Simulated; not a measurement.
# Sb4Nd2Ni4, a composed functional: a self-consistent calculation at fixed positions

Program: an electronic-structure code (development build), plane waves with its own PAW datasets. The cell is strained, with displaced atoms. It was generated, and needn't be a real material.

## Input

Lengths are in Å, energies in eV and positions fractional. Keys for the starting density, mixing and convergence are left out.

```yaml
crystal:
  lattice:
    - [-2.106984, 6.505047, 4.883016]
    - [4.181582, -0.003923, -0.008941]
    - [2.099139, 2.228386, -4.964517]
  atoms:
    - { symbol: Sb, position: [0.187352, 0.444722, 0.416842] }
    - { symbol: Sb, position: [0.700652, 0.404257, 0.936455] }
    - { symbol: Sb, position: [0.280485, 0.590694, 0.061741] }
    - { symbol: Sb, position: [0.866876, 0.635345, 0.626878] }
    - { symbol: Nd, position: [0.013944, 0.975638, 0.048236] }
    - { symbol: Nd, position: [0.523896, 0.023558, 0.536447] }
    - { symbol: Ni, position: [0.372641, 0.297044, 0.84801] }
    - { symbol: Ni, position: [0.842632, 0.328038, 0.316718] }
    - { symbol: Ni, position: [0.127421, 0.761985, 0.647151] }
    - { symbol: Ni, position: [0.637113, 0.769509, 0.117331] }
kpoints:
  mp_grid: { grid: [3, 5, 4], shift: [0.5, 0.5, 0.5] }
magnetization:
  spin_polarized: false
scf:
  occupations: { method: fermi_dirac, width: 0.0215 }
  lower_state_search: "off"
hamiltonian:
  pseudopotentials: { kind: paw }
  xc: { exchange: { slater: 0.25, rpw86: 0.75 }, correlation: lda }
basis:
  ecutwfc: 420
```

## Result

- Free energy: -64333.4256 eV per cell, -6433.3426 eV per atom (its zero depends on the PAW datasets)
- Energy extrapolated to zero smearing: -64333.3859 eV per cell
- Valence electrons: 160
- k-points at the start of the run: 30
- Spin: not polarised

Electrons near each atom are the smooth valence density's integral over a sphere (radii in Å: Sb 1.40, Nd 1.40, Ni 1.38). The spheres may overlap, only waves up to 11 Å⁻¹ are summed, and the values aren't ionic charges.

| Atom | Electrons |
|---|---|
| Sb 1 | 13.81 |
| Sb 2 | 13.95 |
| Sb 3 | 13.79 |
| Sb 4 | 13.85 |
| Nd 5 | 11.81 |
| Nd 6 | 11.61 |
| Ni 7 | 17.82 |
| Ni 8 | 18.12 |
| Ni 9 | 18.41 |
| Ni 10 | 17.81 |

Long-wave Fourier components of the smooth valence density, as its integral over the cell times exp(-iG·r), in electrons:

| h k l | d, Å | Re | Im |
|---|---|---|---|
| 1 0 0 | 7.932 | 6.00 | 0.63 |
| 0 0 1 | 5.306 | 8.41 | 2.51 |
| 1 0 -1 | 4.939 | -38.0 | 8.26 |
| 1 0 1 | 4.021 | -2.27 | 1.10 |
| 2 0 0 | 3.966 | -19.8 | -4.41 |
| 1 -1 -1 | 3.857 | -6.54 | -0.37 |
| 0 1 0 | 3.845 | -26.4 | 6.49 |
| 1 -1 0 | 3.710 | -7.76 | -7.86 |
| 0 1 1 | 3.710 | -6.44 | 0.82 |
| 2 0 -1 | 3.575 | -3.93 | -9.43 |
| 2 -1 -1 | 3.268 | -2.52 | 7.29 |
| 1 1 0 | 3.254 | -2.52 | 12.1 |
| 2 -1 0 | 3.023 | -3.12 | -18.2 |
| 1 1 1 | 3.017 | -10.8 | -7.17 |

This state isn't known to be the ground state.
